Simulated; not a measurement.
# B2Cl6, r2SCAN: a self-consistent calculation at fixed positions

Program: an electronic-structure code (development build), plane waves with its own PAW datasets. The cell is strained, with displaced atoms. It was generated, and needn't be a real material.

## Input

Lengths are in Å, energies in eV and positions fractional. Keys for the starting density, mixing and convergence are left out.

```yaml
crystal:
  lattice:
    - [5.99867, -0.028467, -0.028163]
    - [-3.023988, 5.149259, -0.003159]
    - [-0.030287, -0.021409, 6.568298]
  atoms:
    - { symbol: B, position: [0.357127, 0.679875, 0.217856] }
    - { symbol: B, position: [0.659594, 0.32666, 0.733528] }
    - { symbol: Cl, position: [0.339544, 0.970115, 0.236334] }
    - { symbol: Cl, position: [0.31629, 0.317675, 0.754063] }
    - { symbol: Cl, position: [0.045802, 0.377871, 0.282807] }
    - { symbol: Cl, position: [0.659292, 0.986903, 0.752226] }
    - { symbol: Cl, position: [0.653319, 0.666736, 0.288385] }
    - { symbol: Cl, position: [0.020567, 0.654047, 0.73256] }
kpoints:
  mp_grid: { grid: [4, 4, 3], shift: [0.0, 0.0, 0.0] }
magnetization:
  spin_polarized: false
scf:
  occupations: { method: fermi_dirac }
  lower_state_search: "off"
hamiltonian:
  pseudopotentials: { kind: paw }
  xc: r2scan
basis:
  ecutwfc: 500
```

## Result

- Free energy: -6819.8268 eV per cell, -852.4784 eV per atom (its zero depends on the PAW datasets)
- Energy extrapolated to zero smearing: -6819.8268 eV per cell
- Valence electrons: 48
- k-points at the start of the run: 26
- Spin: not polarised

Electrons near each atom are the smooth valence density's integral over a sphere (radii in Å: B 1.15, Cl 1.28). The spheres may overlap, only waves up to 11 Å⁻¹ are summed, and the values aren't ionic charges.

| Atom | Electrons |
|---|---|
| B 1 | 2.95 |
| B 2 | 2.27 |
| Cl 3 | 6.30 |
| Cl 4 | 6.11 |
| Cl 5 | 6.26 |
| Cl 6 | 6.13 |
| Cl 7 | 6.24 |
| Cl 8 | 6.12 |

Long-wave Fourier components of the smooth valence density, as its integral over the cell times exp(-iG·r), in electrons:

| h k l | d, Å | Re | Im |
|---|---|---|---|
| 0 0 1 | 6.568 | -2.35 | 0.23 |
| 1 -1 0 | 5.201 | -3.63 | 2.19 |
| 1 0 0 | 5.158 | -2.81 | -2.74 |
| 0 1 0 | 5.135 | -2.98 | 2.04 |
| 1 -1 -1 | 4.087 | -3.78 | -0.69 |
| 1 0 -1 | 4.079 | 2.09 | -2.36 |
| 1 -1 1 | 4.068 | 2.63 | -0.23 |
| 0 1 -1 | 4.058 | -2.69 | -1.48 |
| 1 0 1 | 4.034 | -4.40 | -0.24 |
| 0 1 1 | 4.032 | 6.58 | 0.70 |
| 0 0 2 | 3.284 | -24.8 | 1.34 |
| 2 -1 0 | 2.999 | -7.48 | 0.69 |
| 1 -2 0 | 2.985 | -6.62 | 1.15 |
| 1 1 0 | 2.961 | -9.54 | 0.40 |

This state isn't known to be the ground state.
